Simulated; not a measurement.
# Be2I2Mg2, PBE: a self-consistent calculation at fixed positions

Program: an electronic-structure code (development build), plane waves with its own PAW datasets. The cell is a known structure type with other elements put in, then strained and with its atoms displaced. It was generated, and needn't be a real material.

## Input

Lengths are in Å, energies in eV and positions fractional. Keys for the starting density, mixing and convergence are left out.

```yaml
crystal:
  lattice:
    - [4.540865, 0.000501, 0.011521]
    - [0.000501, 4.356048, -0.023292]
    - [0.019214, -0.038844, 7.288378]
  atoms:
    - { symbol: Be, position: [0.983483, 0.994878, 0.004311] }
    - { symbol: Be, position: [0.50574, 0.498947, 0.995492] }
    - { symbol: I, position: [0.518581, 8.1e-05, 0.663015] }
    - { symbol: I, position: [0.00873, 0.514605, 0.351807] }
    - { symbol: Mg, position: [0.509877, 0.003058, 0.228649] }
    - { symbol: Mg, position: [0.996618, 0.50491, 0.781504] }
kpoints:
  mp_grid: { grid: [4, 4, 3], shift: [0.5, 0.5, 0.5] }
magnetization:
  spin_polarized: false
scf:
  occupations: { method: fermi_dirac }
  lower_state_search: "off"
hamiltonian:
  pseudopotentials: { kind: paw }
  xc: pbe
basis:
  ecutwfc: 420
```

## Result

- Free energy: -19056.6800 eV per cell, -3176.1133 eV per atom (its zero depends on the PAW datasets)
- Energy extrapolated to zero smearing: -19056.6388 eV per cell
- Valence electrons: 58
- k-points at the start of the run: 24
- Spin: not polarised

Electrons near each atom are the smooth valence density's integral over a sphere (radii in Å: Be 1.31, I 1.40, Mg 1.40). The spheres may overlap, only waves up to 11 Å⁻¹ are summed, and the values aren't ionic charges.

| Atom | Electrons |
|---|---|
| Be 1 | 1.34 |
| Be 2 | 1.33 |
| I 3 | 15.10 |
| I 4 | 15.10 |
| Mg 5 | 8.77 |
| Mg 6 | 8.80 |

Long-wave Fourier components of the smooth valence density, as its integral over the cell times exp(-iG·r), in electrons:

| h k l | d, Å | Re | Im |
|---|---|---|---|
| 0 0 1 | 7.288 | -10.8 | 0.70 |
| 1 0 0 | 4.541 | 0.10 | 1.67 |
| 0 1 0 | 4.356 | 0.04 | 1.31 |
| 1 0 1 | 3.863 | -1.89 | -4.88 |
| 1 0 -1 | 3.845 | 0.93 | 4.62 |
| 0 1 -1 | 3.757 | -0.09 | -5.17 |
| 0 1 1 | 3.721 | 0.90 | 3.91 |
| 0 0 2 | 3.644 | -21.3 | 1.72 |
| 1 1 0 | 3.144 | -34.2 | 3.48 |
| 1 -1 0 | 3.143 | -34.3 | 0.78 |
| 1 -1 1 | 2.898 | 8.73 | -0.79 |
| 1 1 -1 | 2.891 | 8.55 | -0.83 |
| 1 1 1 | 2.882 | 9.86 | -1.80 |
| 1 -1 -1 | 2.874 | 9.80 | -0.02 |

This state isn't known to be the ground state.
